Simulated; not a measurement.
# In2Yb2, PBE: a self-consistent calculation at fixed positions

Program: an electronic-structure code (development build), plane waves with its own PAW datasets. The cell is a known structure type with other elements put in, then strained and with its atoms displaced. It was generated, and needn't be a real material.

## Input

Lengths are in Å, energies in eV and positions fractional. Keys for the starting density, mixing and convergence are left out.

```yaml
crystal:
  lattice:
    - [5.06662, 0.00216, 0.001995]
    - [0.00216, 5.042561, -0.017839]
    - [0.00177, -0.015825, 4.488513]
  atoms:
    - { symbol: In, position: [0.985244, 0.953768, 0.982811] }
    - { symbol: In, position: [0.526007, 0.457468, 0.987649] }
    - { symbol: Yb, position: [0.022504, 0.464216, 0.438148] }
    - { symbol: Yb, position: [0.565797, 0.052288, 0.532516] }
kpoints:
  mp_grid: { grid: [4, 4, 4], shift: [0.0, 0.5, 0.0] }
magnetization:
  spin_polarized: false
scf:
  occupations: { method: fermi_dirac }
  lower_state_search: "off"
hamiltonian:
  pseudopotentials: { kind: paw }
  xc: pbe
basis:
  ecutwfc: 420
```

## Result

- Free energy: -38786.9096 eV per cell, -9696.7274 eV per atom (its zero depends on the PAW datasets)
- Energy extrapolated to zero smearing: -38786.8242 eV per cell
- Valence electrons: 74
- k-points at the start of the run: 32
- Spin: not polarised

Electrons near each atom are the smooth valence density's integral over a sphere (radii in Å: In 1.40, Yb 1.40). The spheres may overlap, only waves up to 11 Å⁻¹ are summed, and the values aren't ionic charges.

| Atom | Electrons |
|---|---|
| In 1 | 11.47 |
| In 2 | 11.50 |
| Yb 3 | 22.01 |
| Yb 4 | 22.07 |

Long-wave Fourier components of the smooth valence density, as the integral over the cell of the density times exp(-iG·r), in electrons:

| h k l | d, Å | Re | Im |
|---|---|---|---|
| 1 0 0 | 5.067 | 1.61 | 8.05 |
| 0 1 0 | 5.043 | -0.65 | -11.0 |
| 0 0 1 | 4.488 | -17.7 | -1.62 |
| 1 1 0 | 3.576 | -14.4 | 14.9 |
| 1 -1 0 | 3.572 | -18.2 | 2.60 |
| 0 1 -1 | 3.365 | -0.10 | -0.74 |
| 1 0 1 | 3.361 | -2.85 | -12.0 |
| 1 0 -1 | 3.358 | 2.26 | 7.02 |
| 0 1 1 | 3.341 | -0.90 | 19.3 |
| 1 -1 1 | 2.803 | 44.4 | -7.20 |
| 1 1 -1 | 2.803 | 42.4 | -10.7 |
| 1 1 1 | 2.791 | 36.2 | -1.01 |
| 1 -1 -1 | 2.788 | 39.8 | -14.4 |
| 2 0 0 | 2.533 | 36.4 | -15.8 |

This state isn't known to be the ground state.
